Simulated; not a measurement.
# Ta2O5, Hartree-Fock: a self-consistent calculation at fixed positions

Program: an electronic-structure code (development build), plane waves with its own PAW datasets. The cell is strained, with displaced atoms. It was generated, and needn't be a real material.

## Input

Lengths are in Å, energies in eV and positions fractional. Keys for the starting density, mixing and convergence are left out.

```yaml
crystal:
  lattice:
    - [2.66583574, 2.36175977, 0.00370786]
    - [2.58341331, -2.27010951, 0.0274962]
    - [1.80342757, 0.06021644, -5.61390577]
  atoms:
    - { symbol: Ta, position: [0.20758462, 0.21464798, 0.71753742] }
    - { symbol: Ta, position: [0.78953221, 0.79091708, 0.2628134] }
    - { symbol: O, position: [0.32324471, 0.03046114, 0.07733408] }
    - { symbol: O, position: [0.95804612, 0.67586487, 0.93573578] }
    - { symbol: O, position: [0.74533933, 0.41768224, 0.67860098] }
    - { symbol: O, position: [0.5947763, 0.23889309, 0.30412011] }
    - { symbol: O, position: [0.1978853, 0.76630181, 0.49330772] }
kpoints:
  mp_grid: { grid: [3, 3, 2], shift: [0, 0, 0] }
magnetization:
  spin_polarized: false
scf:
  occupations: { method: fermi_dirac }
hamiltonian:
  pseudopotentials: { kind: paw }
  xc: hf
basis:
  ecutwfc: 420
```

## Result

The hybrid ran on the mesh above. Its free energy and density were then corrected to a 5×5×3 mesh, by adding the change that a PBE run showed between the two meshes.

- Free energy: -22410.2449 eV per cell, -3201.4636 eV per atom (its zero depends on the PAW datasets)
- Valence electrons: 56
- k-points at the start of the run: 10
- Spin: not polarised

Electrons near each atom are the smooth valence density's integral over a sphere (radii in Å: Ta 1.40, O 0.95). The spheres may overlap, only waves up to 11 Å⁻¹ are summed, and the values aren't ionic charges.

| Atom | Electrons |
|---|---|
| Ta 1 | 11.44 |
| Ta 2 | 12.04 |
| O 3 | 5.91 |
| O 4 | 5.94 |
| O 5 | 6.10 |
| O 6 | 6.23 |
| O 7 | 6.00 |

Long-wave Fourier components of the smooth valence density, as its integral over the cell times exp(-iG·r), in electrons:

| h k l | d, Å | Re | Im |
|---|---|---|---|
| 0 0 1 | 5.624 | -2.40 | -1.11 |
| 1 0 0 | 3.451 | 3.60 | -0.07 |
| 0 1 0 | 3.348 | 2.53 | 1.04 |
| 1 0 1 | 3.271 | 10.2 | 6.17 |
| 0 1 1 | 3.157 | 11.3 | -5.56 |
| 0 0 2 | 2.812 | -7.19 | -2.11 |
| 1 0 -1 | 2.695 | -5.00 | -6.24 |
| 0 1 -1 | 2.660 | -4.01 | 8.20 |
| 1 1 1 | 2.594 | -0.49 | -0.41 |
| 1 1 0 | 2.503 | -5.68 | 0.87 |
| 1 0 2 | 2.453 | -1.26 | -7.84 |
| 0 1 2 | 2.393 | -4.09 | 8.19 |
| 1 -1 0 | 2.315 | -0.34 | -14.9 |
| 1 1 2 | 2.231 | -4.81 | 1.21 |

This state isn't known to be the ground state.
